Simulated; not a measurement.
# In2Br6, PBE: a self-consistent calculation at fixed positions

Program: an electronic-structure code (development build), plane waves with its own PAW datasets. The cell is strained, with displaced atoms. It was generated, and needn't be a real material.

## Input

Lengths are in Å, energies in eV and positions fractional. Keys for the starting density, mixing and convergence are left out.

```yaml
crystal:
  lattice:
    - [6.61993, -0.057971, -0.080305]
    - [3.360736, -5.740655, -0.146047]
    - [2.225719, -0.132937, -6.306981]
  atoms:
    - { symbol: In, position: [0.145327, 0.667557, 0.012594] }
    - { symbol: In, position: [0.855855, 0.30015, 0.000209] }
    - { symbol: Br, position: [0.231843, 0.986812, 0.747211] }
    - { symbol: Br, position: [0.776792, 0.032339, 0.242498] }
    - { symbol: Br, position: [0.883825, 0.677306, 0.757715] }
    - { symbol: Br, position: [0.426235, 0.636193, 0.251616] }
    - { symbol: Br, position: [0.100495, 0.347887, 0.238271] }
    - { symbol: Br, position: [0.586086, 0.346086, 0.747756] }
kpoints:
  mp_grid: { grid: [4, 3, 3], shift: [0.5, 0.5, 0.5] }
magnetization:
  spin_polarized: false
scf:
  occupations: { method: cold, width: 0.0983 }
  lower_state_search: "off"
hamiltonian:
  pseudopotentials: { kind: paw }
  xc: pbe
basis:
  ecutwfc: 420
```

## Result

- Free energy: -27900.1389 eV per cell, -3487.5174 eV per atom (its zero depends on the PAW datasets)
- Energy extrapolated to zero smearing: -27900.1389 eV per cell
- Valence electrons: 68
- k-points at the start of the run: 18
- Spin: not polarised

Electrons near each atom are the smooth valence density's integral over a sphere (radii in Å: In 1.40, Br 1.40). The spheres may overlap, only waves up to 11 Å⁻¹ are summed, and the values aren't ionic charges.

| Atom | Electrons |
|---|---|
| In 1 | 11.43 |
| In 2 | 11.55 |
| Br 3 | 6.11 |
| Br 4 | 6.25 |
| Br 5 | 6.05 |
| Br 6 | 6.08 |
| Br 7 | 6.14 |
| Br 8 | 6.08 |

Long-wave Fourier components of the smooth valence density, as the integral over the cell of the density times exp(-iG·r), in electrons:

| h k l | d, Å | Re | Im |
|---|---|---|---|
| 0 0 1 | 6.276 | 22.8 | -0.79 |
| 0 1 0 | 5.708 | -10.2 | -1.44 |
| 1 1 0 | 5.469 | 12.7 | 1.17 |
| 1 0 0 | 5.449 | 13.3 | 0.68 |
| 1 1 1 | 4.989 | 11.7 | 0.01 |
| 1 0 1 | 4.854 | 11.0 | -0.59 |
| 0 1 1 | 4.301 | -8.83 | 0.57 |
| 0 1 -1 | 4.149 | -6.32 | -2.34 |
| 1 0 -1 | 3.635 | 12.5 | 0.89 |
| 1 1 -1 | 3.593 | 5.35 | 1.85 |
| 2 1 1 | 3.268 | 19.6 | 0.70 |
| 1 2 0 | 3.252 | -13.2 | -3.82 |
| 1 -1 0 | 3.239 | -13.5 | 1.63 |
| 1 1 2 | 3.200 | 6.77 | 0.02 |

This state isn't known to be the ground state.
